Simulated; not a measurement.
# Bi2CO5, LDA: a self-consistent calculation at fixed positions

Program: an electronic-structure code (development build), plane waves with its own PAW datasets. The cell is strained, with displaced atoms. It was generated, and needn't be a real material.

## Input

Lengths are in Å, energies in eV and positions fractional. Keys for the starting density, mixing and convergence are left out.

```yaml
crystal:
  lattice:
    - [-0.149588, 3.800543, 0.018618]
    - [3.679128, -0.149704, -0.0481]
    - [1.849862, 1.792457, -6.956325]
  atoms:
    - { symbol: Bi, position: [0.010158, 0.038305, 0.992474] }
    - { symbol: Bi, position: [0.679798, 0.680288, 0.640254] }
    - { symbol: C, position: [0.332623, 0.330652, 0.324144] }
    - { symbol: O, position: [0.614722, 0.091017, 0.805616] }
    - { symbol: O, position: [0.101099, 0.587603, 0.80744] }
    - { symbol: O, position: [0.623305, 0.331583, 0.365451] }
    - { symbol: O, position: [0.018608, 0.284515, 0.400371] }
    - { symbol: O, position: [0.431457, 0.410341, 0.11582] }
kpoints:
  mp_grid: { grid: [5, 5, 3], shift: [0.0, 0.5, 0.5] }
magnetization:
  spin_polarized: false
scf:
  occupations: { method: fermi_dirac }
  lower_state_search: "off"
hamiltonian:
  pseudopotentials: { kind: paw }
  xc: lda
basis:
  ecutwfc: 420
```

## Result

- Free energy: -27183.7210 eV per cell, -3397.9651 eV per atom (its zero depends on the PAW datasets)
- Energy extrapolated to zero smearing: -27183.7089 eV per cell
- Valence electrons: 64
- k-points at the start of the run: 38
- Spin: not polarised

Electrons near each atom are the smooth valence density's integral over a sphere (radii in Å: Bi 1.40, C 1.06, O 0.95). The spheres may overlap, only waves up to 11 Å⁻¹ are summed, and the values aren't ionic charges.

| Atom | Electrons |
|---|---|
| Bi 1 | 12.76 |
| Bi 2 | 12.87 |
| C 3 | 6.32 |
| O 4 | 5.73 |
| O 5 | 5.74 |
| O 6 | 6.15 |
| O 7 | 6.22 |
| O 8 | 5.74 |

Long-wave Fourier components of the smooth valence density, as the integral over the cell of the density times exp(-iG·r), in electrons:

| h k l | d, Å | Re | Im |
|---|---|---|---|
| 0 0 1 | 6.940 | 2.99 | 6.74 |
| 1 0 0 | 3.665 | 1.21 | 6.94 |
| 1 0 1 | 3.650 | -0.29 | -6.87 |
| 0 1 1 | 3.570 | -4.64 | 1.88 |
| 0 1 0 | 3.526 | -3.82 | -7.70 |
| 0 0 2 | 3.470 | 0.11 | 4.69 |
| 1 0 -1 | 2.944 | 12.3 | -8.47 |
| 1 0 2 | 2.921 | 13.6 | 6.48 |
| 0 1 2 | 2.910 | 21.9 | 0.55 |
| 0 1 -1 | 2.841 | 22.3 | -4.30 |
| 1 -1 0 | 2.748 | 10.3 | 1.78 |
| 1 -1 -1 | 2.577 | 4.50 | 5.74 |
| 1 1 1 | 2.538 | 7.51 | -0.05 |
| 1 -1 1 | 2.534 | 0.65 | -4.91 |

This state isn't known to be the ground state.
